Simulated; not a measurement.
# F4Rb4Na4, r2SCAN: a self-consistent calculation at fixed positions

Program: an electronic-structure code (development build), plane waves with its own PAW datasets. The cell is a known structure type with other elements put in, at an estimated volume. It was generated, and needn't be a real material.

## Input

Lengths are in Å, energies in eV and positions fractional. Keys for the starting density, mixing and convergence are left out.

```yaml
crystal:
  lattice:
    - [7.925843, 0.0, 0.0]
    - [0.0, 4.775411, 0.0]
    - [0.0, 0.0, 8.617878]
  atoms:
    - { symbol: F, position: [0.2886, 0.25, 0.8934] }
    - { symbol: F, position: [0.2114, 0.75, 0.3934] }
    - { symbol: F, position: [0.7886, 0.25, 0.6066] }
    - { symbol: F, position: [0.7114, 0.75, 0.1066] }
    - { symbol: Rb, position: [0.0133, 0.25, 0.1847] }
    - { symbol: Rb, position: [0.4867, 0.75, 0.6847] }
    - { symbol: Rb, position: [0.5133, 0.25, 0.3153] }
    - { symbol: Rb, position: [0.9867, 0.75, 0.8153] }
    - { symbol: Na, position: [0.147, 0.25, 0.5751] }
    - { symbol: Na, position: [0.353, 0.75, 0.0751] }
    - { symbol: Na, position: [0.647, 0.25, 0.9249] }
    - { symbol: Na, position: [0.853, 0.75, 0.4249] }
kpoints:
  mp_grid: { grid: [3, 4, 2], shift: [0.0, 0.5, 0.0] }
magnetization:
  spin_polarized: false
scf:
  occupations: { method: fermi_dirac }
  lower_state_search: "off"
hamiltonian:
  pseudopotentials: { kind: paw }
  xc: r2scan
basis:
  ecutwfc: 500
```

## Result

- Free energy: -22309.6053 eV per cell, -1859.1338 eV per atom (its zero depends on the PAW datasets)
- Energy extrapolated to zero smearing: -22309.5484 eV per cell
- Valence electrons: 100
- k-points at the start of the run: 8
- Spin: not polarised

Electrons near each atom are the smooth valence density's integral over a sphere (radii in Å: F 0.96, Rb 1.40, Na 1.40). The spheres may overlap, only waves up to 11 Å⁻¹ are summed, and the values aren't ionic charges.

| Atom | Electrons |
|---|---|
| F 1 | 6.64 |
| F 2 | 6.64 |
| F 3 | 6.64 |
| F 4 | 6.64 |
| Rb 5 | 7.46 |
| Rb 6 | 7.46 |
| Rb 7 | 7.46 |
| Rb 8 | 7.46 |
| Na 9 | 8.21 |
| Na 10 | 8.21 |
| Na 11 | 8.21 |
| Na 12 | 8.21 |

Long-wave Fourier components of the smooth valence density, as its integral over the cell times exp(-iG·r), in electrons:

| h k l | d, Å | Re | Im |
|---|---|---|---|
| 1 0 1 | 5.834 | -11.3 | 0.00 |
| 1 0 -1 | 5.834 | -11.3 | 0.00 |
| 0 0 2 | 4.309 | 7.60 | 0.00 |
| 0 1 1 | 4.177 | 8.37 | 0.00 |
| 0 1 -1 | 4.177 | -8.37 | 0.00 |
| 2 0 0 | 3.963 | -8.54 | 0.00 |
| 1 0 2 | 3.786 | 3.52 | 0.00 |
| 1 0 -2 | 3.786 | -3.52 | 0.00 |
| 1 1 1 | 3.695 | 0.89 | 0.00 |
| 1 1 -1 | 3.695 | 0.89 | 0.00 |
| 1 -1 1 | 3.695 | -0.89 | 0.00 |
| 1 -1 -1 | 3.695 | -0.89 | 0.00 |
| 2 0 1 | 3.600 | 2.22 | 0.00 |
| 2 0 -1 | 3.600 | -2.22 | 0.00 |

This state isn't known to be the ground state.
